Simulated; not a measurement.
# Si2Os2Nd, PBE: a self-consistent calculation at fixed positions

Program: an electronic-structure code (development build), plane waves with its own PAW datasets. The cell is strained, with displaced atoms. It was generated, and needn't be a real material.

## Input

Lengths are in Å, energies in eV and positions fractional. Keys for the starting density, mixing and convergence are left out.

```yaml
crystal:
  lattice:
    - [5.3e-05, 4.07324, -0.045919]
    - [4.276231, 5.3e-05, -0.071228]
    - [2.222641, 2.091121, -5.095652]
  atoms:
    - { symbol: Si, position: [0.380398, 0.37393, 0.249458] }
    - { symbol: Si, position: [0.621385, 0.616475, 0.759448] }
    - { symbol: Os, position: [0.752492, 0.251825, 0.497529] }
    - { symbol: Os, position: [0.257495, 0.754225, 0.500218] }
    - { symbol: Nd, position: [0.004099, 0.008363, 0.000982] }
kpoints:
  mp_grid: { grid: [5, 5, 4], shift: [0.0, 0.5, 0.5] }
magnetization:
  spin_polarized: false
scf:
  occupations: { method: fermi_dirac }
  lower_state_search: "off"
hamiltonian:
  pseudopotentials: { kind: paw }
  xc: pbe
basis:
  ecutwfc: 420
```

## Result

- Free energy: -31373.4739 eV per cell, -6274.6948 eV per atom (its zero depends on the PAW datasets)
- Energy extrapolated to zero smearing: -31373.2034 eV per cell
- Valence electrons: 54
- k-points at the start of the run: 50
- Spin: not polarised

Electrons near each atom are the smooth valence density's integral over a sphere (radii in Å: Si 1.40, Os 1.40, Nd 1.40). The spheres may overlap, only waves up to 11 Å⁻¹ are summed, and the values aren't ionic charges.

| Atom | Electrons |
|---|---|
| Si 1 | 3.98 |
| Si 2 | 3.89 |
| Os 3 | 14.99 |
| Os 4 | 14.99 |
| Nd 5 | 11.53 |

Long-wave Fourier components of the smooth valence density, as its integral over the cell times exp(-iG·r), in electrons:

| h k l | d, Å | Re | Im |
|---|---|---|---|
| 0 0 1 | 5.034 | -15.5 | -0.26 |
| 0 1 1 | 3.983 | 5.60 | -0.52 |
| 0 1 0 | 3.888 | 6.03 | -0.55 |
| 1 0 1 | 3.805 | 6.40 | -0.20 |
| 1 0 0 | 3.747 | 5.40 | -0.19 |
| 1 -1 0 | 2.949 | -9.45 | 0.31 |
| 1 1 1 | 2.948 | -9.44 | 0.24 |
| 0 1 2 | 2.684 | 7.02 | -0.39 |
| 1 0 2 | 2.619 | 5.77 | -0.25 |
| 0 1 -1 | 2.598 | 6.20 | -0.19 |
| 1 1 2 | 2.588 | 20.5 | -1.03 |
| 1 0 -1 | 2.562 | 6.08 | -0.08 |
| 1 -1 -1 | 2.553 | 20.1 | -0.12 |
| 1 -1 1 | 2.537 | 19.9 | 0.03 |

This state isn't known to be the ground state.
